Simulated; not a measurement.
# VO, PBE0: a self-consistent calculation at fixed positions

Program: an electronic-structure code (development build), plane waves with its own PAW datasets. The cell is a known structure type with other elements put in, then strained and with its atoms displaced. It was generated, and needn't be a real material.

## Input

Lengths are in Å, energies in eV and positions fractional. Keys for the starting density, mixing and convergence are left out.

```yaml
crystal:
  lattice:
    - [-0.015671, 2.185348, 2.328994]
    - [2.132408, -0.012466, 2.325789]
    - [2.140356, 2.190091, -0.020414]
  atoms:
    - { symbol: V, position: [0.050292, 0.001214, 0.951945] }
    - { symbol: O, position: [0.491417, 0.449978, 0.532653] }
kpoints:
  mp_grid: { grid: [4, 4, 4], shift: [0, 0, 0] }
magnetization:
  spin_polarized: false
scf:
  occupations: { method: fermi_dirac }
hamiltonian:
  pseudopotentials: { kind: paw }
  xc: pbe0
basis:
  ecutwfc: 420
```

## Result

The hybrid ran on the mesh above. Its free energy and density were then corrected to a 7×7×7 mesh, by adding the change that a PBE run showed between the two meshes.

- Free energy: -3478.0541 eV per cell, -1739.0271 eV per atom (its zero depends on the PAW datasets)
- Valence electrons: 19
- k-points at the start of the run: 36
- Spin: not polarised

Electrons near each atom are the smooth valence density's integral over a sphere (radii in Å: V 1.40, O 0.95). The spheres may overlap, only waves up to 11 Å⁻¹ are summed, and the values aren't ionic charges.

| Atom | Electrons |
|---|---|
| V 1 | 12.17 |
| O 2 | 5.71 |

Long-wave Fourier components of the smooth valence density, as its integral over the cell times exp(-iG·r), in electrons:

| h k l | d, Å | Re | Im |
|---|---|---|---|
| 0 0 1 | 2.576 | 3.14 | 3.06 |
| 1 0 0 | 2.570 | 3.04 | -2.55 |
| 0 1 0 | 2.565 | 3.58 | -1.32 |
| 1 1 1 | 2.546 | 3.39 | -0.82 |
| 1 1 0 | 2.337 | 9.77 | -0.86 |
| 1 0 1 | 2.194 | 9.66 | -0.60 |
| 0 1 1 | 2.144 | 9.15 | 2.14 |
| 0 1 -1 | 1.606 | 5.88 | -0.27 |
| 2 1 1 | 1.594 | 5.92 | -0.94 |
| 1 0 -1 | 1.588 | 5.43 | -1.94 |
| 1 2 1 | 1.572 | 5.75 | 0.79 |
| 1 -1 0 | 1.536 | 5.59 | -1.69 |
| 1 1 2 | 1.531 | 5.59 | 0.99 |
| 1 1 -1 | 1.396 | 1.46 | -2.70 |

A later search on this cell and these settings reached a state 180 meV per atom lower, so the state above isn't the ground state.
